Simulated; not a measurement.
# PdI2Cs2Br4, a composed functional: a self-consistent calculation at fixed positions

Program: an electronic-structure code (development build), plane waves with its own PAW datasets. The cell is strained, with displaced atoms. It was generated, and needn't be a real material.

## Input

Lengths are in Å, energies in eV and positions fractional. Keys for the starting density, mixing and convergence are left out.

```yaml
crystal:
  lattice:
    - [-4.358463, 4.425782, 4.446322]
    - [4.230248, -4.506853, 4.40227]
    - [4.24998, 4.39837, -4.522078]
  atoms:
    - { symbol: Pd, position: [0.002575, 0.042828, 0.006692] }
    - { symbol: I, position: [0.36179, 0.365652, 0.002961] }
    - { symbol: I, position: [0.630382, 0.64996, 0.010234] }
    - { symbol: Cs, position: [0.758948, 0.278493, 0.541919] }
    - { symbol: Cs, position: [0.272353, 0.754928, 0.53651] }
    - { symbol: Br, position: [0.153345, 0.214878, 0.381852] }
    - { symbol: Br, position: [0.124467, 0.746338, 0.95501] }
    - { symbol: Br, position: [0.762062, 0.730954, 0.576551] }
    - { symbol: Br, position: [0.910561, 0.297017, 0.114699] }
kpoints:
  mp_grid: { grid: [3, 3, 3], shift: [0.0, 0.0, 0.0] }
magnetization:
  spin_polarized: false
scf:
  occupations: { method: fermi_dirac, width: 0.1249 }
  lower_state_search: "off"
hamiltonian:
  pseudopotentials: { kind: paw }
  xc: { exchange: r2scan, correlation: pbe }
basis:
  ecutwfc: 500
```

## Result

- Free energy: -44587.9900 eV per cell, -4954.2211 eV per atom (its zero depends on the PAW datasets)
- Energy extrapolated to zero smearing: -44587.9891 eV per cell
- Valence electrons: 98
- k-points at the start of the run: 14
- Spin: not polarised

Electrons near each atom are the smooth valence density's integral over a sphere (radii in Å: Pd 1.40, I 1.40, Cs 1.40, Br 1.40). The spheres may overlap, only waves up to 11 Å⁻¹ are summed, and the values aren't ionic charges.

| Atom | Electrons |
|---|---|
| Pd 1 | 17.46 |
| I 2 | 15.23 |
| I 3 | 15.22 |
| Cs 4 | 6.71 |
| Cs 5 | 6.70 |
| Br 6 | 6.28 |
| Br 7 | 6.14 |
| Br 8 | 6.13 |
| Br 9 | 6.38 |

Long-wave Fourier components of the smooth valence density, as its integral over the cell times exp(-iG·r), in electrons:

| h k l | d, Å | Re | Im |
|---|---|---|---|
| 0 1 -1 | 6.304 | 7.39 | -2.78 |
| 1 0 -1 | 6.210 | 4.24 | -0.05 |
| 1 -1 0 | 6.191 | 34.2 | 6.86 |
| 1 0 0 | 6.189 | 8.55 | -0.63 |
| 0 0 1 | 6.035 | 33.0 | -2.02 |
| 0 1 0 | 6.033 | -5.21 | -2.70 |
| 1 1 -1 | 4.422 | 16.6 | -1.44 |
| 1 -1 1 | 4.410 | 41.1 | 0.67 |
| 1 -1 -1 | 4.238 | 30.9 | 7.59 |
| 1 1 -2 | 3.625 | 20.3 | 0.11 |
| 1 -2 1 | 3.614 | -4.90 | 5.88 |
| 2 0 -1 | 3.613 | 24.0 | 3.26 |
| 2 -1 0 | 3.606 | -5.64 | 3.63 |
| 0 1 -2 | 3.586 | -4.41 | -0.74 |

This state isn't known to be the ground state.
